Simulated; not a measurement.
# Pt, a composed functional: a self-consistent calculation at fixed positions

Program: an electronic-structure code (development build), plane waves with its own PAW datasets. The system is an isolated atom, molecule or cluster in a periodic box.

## Input

Lengths are in Å, energies in eV and positions fractional. Keys for the starting density, mixing and convergence are left out.

```yaml
crystal:
  lattice:
    - [7.695571, 0.0, 0.0]
    - [0.0, 7.693082, 0.0]
    - [0.0, 0.0, 7.941843]
  atoms:
    - { symbol: Pt, position: [0.5, 0.5, 0.5], spin: 2.0 }
kpoints:
  mp_grid: { grid: [1, 1, 1], shift: [0.0, 0.0, 0.0] }
magnetization:
  spin_polarized: true
scf:
  occupations: { method: fermi_dirac }
hamiltonian:
  pseudopotentials: { kind: paw }
  xc: { exchange: r2scan, correlation: pbe }
basis:
  ecutwfc: 500
```

## Result

- Free energy: -12529.0136 eV per cell, -12529.0136 eV per atom (its zero depends on the PAW datasets)
- Energy extrapolated to zero smearing: -12529.0067 eV per cell
- Valence electrons: 18
- k-points at the start of the run: 1 (the crystal's symmetry wasn't imposed)
- Spin: collinear
- Total spin moment of the cell: about 2.0 μB

Electrons near each atom are the smooth valence density's integral over a sphere (radii in Å: Pt 1.40). The spheres may overlap, only waves up to 11 Å⁻¹ are summed, and the values aren't ionic charges. The spin moments are the program's own, from other spheres that don't overlap.

| Atom | Electrons | Spin moment, μB |
|---|---|---|
| Pt 1 | 16.48 | 1.99 |

Long-wave Fourier components of the smooth valence density, as its integral over the cell times exp(-iG·r), in electrons:

| h k l | d, Å | Re | Im |
|---|---|---|---|
| 0 0 1 | 7.942 | -16.6 | 0.00 |
| 1 0 0 | 7.696 | -16.5 | 0.00 |
| 0 1 0 | 7.693 | -16.5 | 0.00 |
| 1 0 1 | 5.527 | 15.2 | 0.00 |
| 1 0 -1 | 5.527 | 15.4 | 0.00 |
| 0 1 1 | 5.526 | 15.2 | 0.00 |
| 0 1 -1 | 5.526 | 15.4 | 0.00 |
| 1 1 0 | 5.441 | 15.1 | 0.00 |
| 1 -1 0 | 5.441 | 15.3 | 0.00 |
| 1 1 1 | 4.489 | -13.9 | 0.00 |
| 1 1 -1 | 4.489 | -14.2 | 0.00 |
| 1 -1 1 | 4.489 | -14.3 | 0.00 |
| 1 -1 -1 | 4.489 | -14.2 | 0.00 |
| 0 0 2 | 3.971 | 13.3 | 0.00 |

This state isn't known to be the ground state.
